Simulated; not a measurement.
# Ag6Sn2, r2SCAN: a self-consistent calculation at fixed positions

Program: an electronic-structure code (development build), plane waves with its own PAW datasets. The cell matches entry 9011118 of the Crystallography Open Database, at 1.028 times its volume per atom.

## Input

Lengths are in Å, energies in eV and positions fractional. Keys for the starting density, mixing and convergence are left out.

```yaml
crystal:
  lattice:
    - [6.0227684, 0.0, 0.0]
    - [0.0, 4.82406795, 0.0]
    - [0.0, 0.0, 5.23187638]
  atoms:
    - { symbol: Ag, position: [0.0, 0.25, 0.6631] }
    - { symbol: Ag, position: [0.5, 0.25, 0.6631] }
    - { symbol: Ag, position: [0.5, 0.75, 0.3369] }
    - { symbol: Ag, position: [0.0, 0.75, 0.3369] }
    - { symbol: Ag, position: [0.25, 0.75, 0.8277] }
    - { symbol: Ag, position: [0.75, 0.25, 0.1723] }
    - { symbol: Sn, position: [0.25, 0.25, 0.1687] }
    - { symbol: Sn, position: [0.75, 0.75, 0.8313] }
kpoints:
  mp_grid: { grid: [3, 4, 4], shift: [0.0, 0.0, 0.5] }
magnetization:
  spin_polarized: false
scf:
  occupations: { method: methfessel_paxton, width: 0.0454 }
  lower_state_search: "off"
hamiltonian:
  pseudopotentials: { kind: paw }
  xc: r2scan
basis:
  ecutwfc: 500
```

## Result

- Free energy: -57700.6997 eV per cell, -7212.5875 eV per atom (its zero depends on the PAW datasets)
- Energy extrapolated to zero smearing: -57700.6988 eV per cell
- Valence electrons: 142
- k-points at the start of the run: 12
- Spin: not polarised

Electrons near each atom are the smooth valence density's integral over a sphere (radii in Å: Ag 1.40, Sn 1.40). The spheres may overlap, only waves up to 11 Å⁻¹ are summed, and the values aren't ionic charges.

| Atom | Electrons |
|---|---|
| Ag 1 | 18.08 |
| Ag 2 | 18.08 |
| Ag 3 | 18.08 |
| Ag 4 | 18.08 |
| Ag 5 | 18.07 |
| Ag 6 | 18.07 |
| Sn 7 | 12.24 |
| Sn 8 | 12.24 |

Long-wave Fourier components of the smooth valence density, as its integral over the cell times exp(-iG·r), in electrons:

| h k l | d, Å | Re | Im |
|---|---|---|---|
| 0 0 1 | 5.232 | -7.60 | 0.00 |
| 1 0 1 | 3.950 | 8.88 | 0.00 |
| 1 0 -1 | 3.950 | -8.88 | 0.00 |
| 1 1 0 | 3.765 | 9.70 | 0.00 |
| 1 -1 0 | 3.765 | -9.70 | 0.00 |
| 0 1 1 | 3.547 | 7.05 | 0.00 |
| 0 1 -1 | 3.547 | -7.05 | 0.00 |
| 1 1 1 | 3.056 | 3.92 | 0.00 |
| 1 1 -1 | 3.056 | 3.92 | 0.00 |
| 1 -1 1 | 3.056 | -3.92 | 0.00 |
| 1 -1 -1 | 3.056 | -3.92 | 0.00 |
| 2 0 0 | 3.011 | 9.01 | 0.00 |
| 0 0 2 | 2.616 | -40.9 | 0.00 |
| 2 0 1 | 2.610 | -41.0 | 0.00 |

This state isn't known to be the ground state.
